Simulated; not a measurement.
# Zn4In6Rb, PBE: a self-consistent calculation at fixed positions

Program: an electronic-structure code (development build), plane waves with its own PAW datasets. The cell is a known structure type with other elements put in, at an estimated volume. It was generated, and needn't be a real material.

## Input

Lengths are in Å, energies in eV and positions fractional. Keys for the starting density, mixing and convergence are left out.

```yaml
crystal:
  lattice:
    - [8.000859, 0.0, 0.0]
    - [-4.00043, 6.928951, 0.0]
    - [0.0, 0.0, 4.442424]
  atoms:
    - { symbol: Zn, position: [0.3333, 0.6667, 0.0] }
    - { symbol: Zn, position: [0.79309, 0.20691, 0.5] }
    - { symbol: Zn, position: [0.41382, 0.20691, 0.5] }
    - { symbol: Zn, position: [0.79309, 0.58618, 0.5] }
    - { symbol: In, position: [0.1965, 0.8035, 0.5] }
    - { symbol: In, position: [0.607, 0.8035, 0.5] }
    - { symbol: In, position: [0.1965, 0.393, 0.5] }
    - { symbol: In, position: [0.53468, 0.46532, 0.0] }
    - { symbol: In, position: [0.93064, 0.46532, 0.0] }
    - { symbol: In, position: [0.53468, 0.06936, 0.0] }
    - { symbol: Rb, position: [0.0, 0.0, 0.0] }
kpoints:
  mp_grid: { grid: [3, 3, 4], shift: [0.0, 0.0, 0.5] }
magnetization:
  spin_polarized: false
scf:
  occupations: { method: fermi_dirac }
  lower_state_search: "off"
hamiltonian:
  pseudopotentials: { kind: paw }
  xc: pbe
basis:
  ecutwfc: 420
```

## Result

- Free energy: -50130.5378 eV per cell, -4557.3216 eV per atom (its zero depends on the PAW datasets)
- Energy extrapolated to zero smearing: -50130.4847 eV per cell
- Valence electrons: 135
- k-points at the start of the run: 8
- Spin: not polarised

Electrons near each atom are the smooth valence density's integral over a sphere (radii in Å: Zn 1.40, In 1.40, Rb 1.40). The spheres may overlap, only waves up to 11 Å⁻¹ are summed, and the values aren't ionic charges.

| Atom | Electrons |
|---|---|
| Zn 1 | 11.29 |
| Zn 2 | 11.22 |
| Zn 3 | 11.23 |
| Zn 4 | 11.23 |
| In 5 | 11.46 |
| In 6 | 11.46 |
| In 7 | 11.46 |
| In 8 | 11.47 |
| In 9 | 11.47 |
| In 10 | 11.47 |
| Rb 11 | 7.54 |

Long-wave Fourier components of the smooth valence density, as its integral over the cell times exp(-iG·r), in electrons:

| h k l | d, Å | Re | Im |
|---|---|---|---|
| 1 0 0 | 6.929 | -15.0 | 1.32 |
| 0 1 0 | 6.929 | -15.0 | -1.32 |
| 1 -1 0 | 6.929 | -15.0 | -1.33 |
| 0 0 1 | 4.442 | -14.0 | 0.00 |
| 1 1 0 | 4.000 | -1.12 | 0.00 |
| 2 -1 0 | 4.000 | -1.13 | 0.01 |
| 1 -2 0 | 4.000 | -1.13 | 0.01 |
| 1 0 1 | 3.740 | -4.69 | -2.47 |
| 1 0 -1 | 3.740 | -4.69 | -2.47 |
| 0 1 1 | 3.740 | -4.69 | 2.47 |
| 0 1 -1 | 3.740 | -4.69 | 2.47 |
| 1 -1 1 | 3.740 | -4.69 | 2.47 |
| 1 -1 -1 | 3.740 | -4.69 | 2.47 |
| 2 0 0 | 3.465 | -1.49 | 5.76 |

This state isn't known to be the ground state.
